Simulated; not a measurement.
# K2NaRhF6, PBE: a self-consistent calculation at fixed positions

Program: an electronic-structure code (development build), plane waves with its own PAW datasets. The cell is a known structure type with other elements put in, at an estimated volume. It was generated, and needn't be a real material.

## Input

Lengths are in Å, energies in eV and positions fractional. Keys for the starting density, mixing and convergence are left out.

```yaml
crystal:
  lattice:
    - [0.0, 4.11531, 4.11531]
    - [4.11531, 0.0, 4.11531]
    - [4.11531, 4.11531, 0.0]
  atoms:
    - { symbol: K, position: [0.25, 0.25, 0.25] }
    - { symbol: K, position: [0.75, 0.75, 0.75] }
    - { symbol: Na, position: [0.5, 0.5, 0.5] }
    - { symbol: Rh, position: [0.0, 0.0, 0.0] }
    - { symbol: F, position: [0.7775, 0.2225, 0.2225] }
    - { symbol: F, position: [0.2225, 0.7775, 0.2225] }
    - { symbol: F, position: [0.2225, 0.7775, 0.7775] }
    - { symbol: F, position: [0.7775, 0.2225, 0.7775] }
    - { symbol: F, position: [0.2225, 0.2225, 0.7775] }
    - { symbol: F, position: [0.7775, 0.7775, 0.2225] }
kpoints:
  mp_grid: { grid: [4, 4, 4], shift: [0.0, 0.0, 0.0] }
magnetization:
  spin_polarized: false
scf:
  occupations: { method: gaussian, width: 0.0865 }
  lower_state_search: "off"
hamiltonian:
  pseudopotentials: { kind: paw }
  xc: pbe
basis:
  ecutwfc: 420
```

## Result

- Free energy: -15820.2819 eV per cell, -1582.0282 eV per atom (its zero depends on the PAW datasets)
- Energy extrapolated to zero smearing: -15820.2819 eV per cell
- Valence electrons: 86
- k-points at the start of the run: 8
- Spin: not polarised

Electrons near each atom are the smooth valence density's integral over a sphere (radii in Å: K 1.40, Na 1.40, Rh 1.40, F 0.96). The spheres may overlap, only waves up to 11 Å⁻¹ are summed, and the values aren't ionic charges.

| Atom | Electrons |
|---|---|
| K 1 | 7.82 |
| K 2 | 7.82 |
| Na 3 | 8.42 |
| Rh 4 | 18.29 |
| F 5 | 6.81 |
| F 6 | 6.81 |
| F 7 | 6.81 |
| F 8 | 6.81 |
| F 9 | 6.81 |
| F 10 | 6.81 |

Long-wave Fourier components of the smooth valence density, as its integral over the cell times exp(-iG·r), in electrons:

| h k l | d, Å | Re | Im |
|---|---|---|---|
| 0 0 1 | 4.752 | 12.6 | 0.00 |
| 0 1 0 | 4.752 | 12.6 | 0.00 |
| 1 0 0 | 4.752 | 12.6 | 0.00 |
| 1 1 1 | 4.752 | 12.6 | 0.00 |
| 0 1 1 | 4.115 | 20.8 | 0.00 |
| 1 0 1 | 4.115 | 20.8 | 0.00 |
| 1 1 0 | 4.115 | 20.8 | 0.00 |
| 0 1 -1 | 2.910 | 17.1 | 0.00 |
| 1 0 -1 | 2.910 | 17.1 | 0.00 |
| 1 1 2 | 2.910 | 17.1 | 0.00 |
| 1 2 1 | 2.910 | 17.1 | 0.00 |
| 1 -1 0 | 2.910 | 17.1 | 0.00 |
| 2 1 1 | 2.910 | 17.1 | 0.00 |
| 0 1 2 | 2.482 | 1.29 | 0.00 |

This state isn't known to be the ground state.
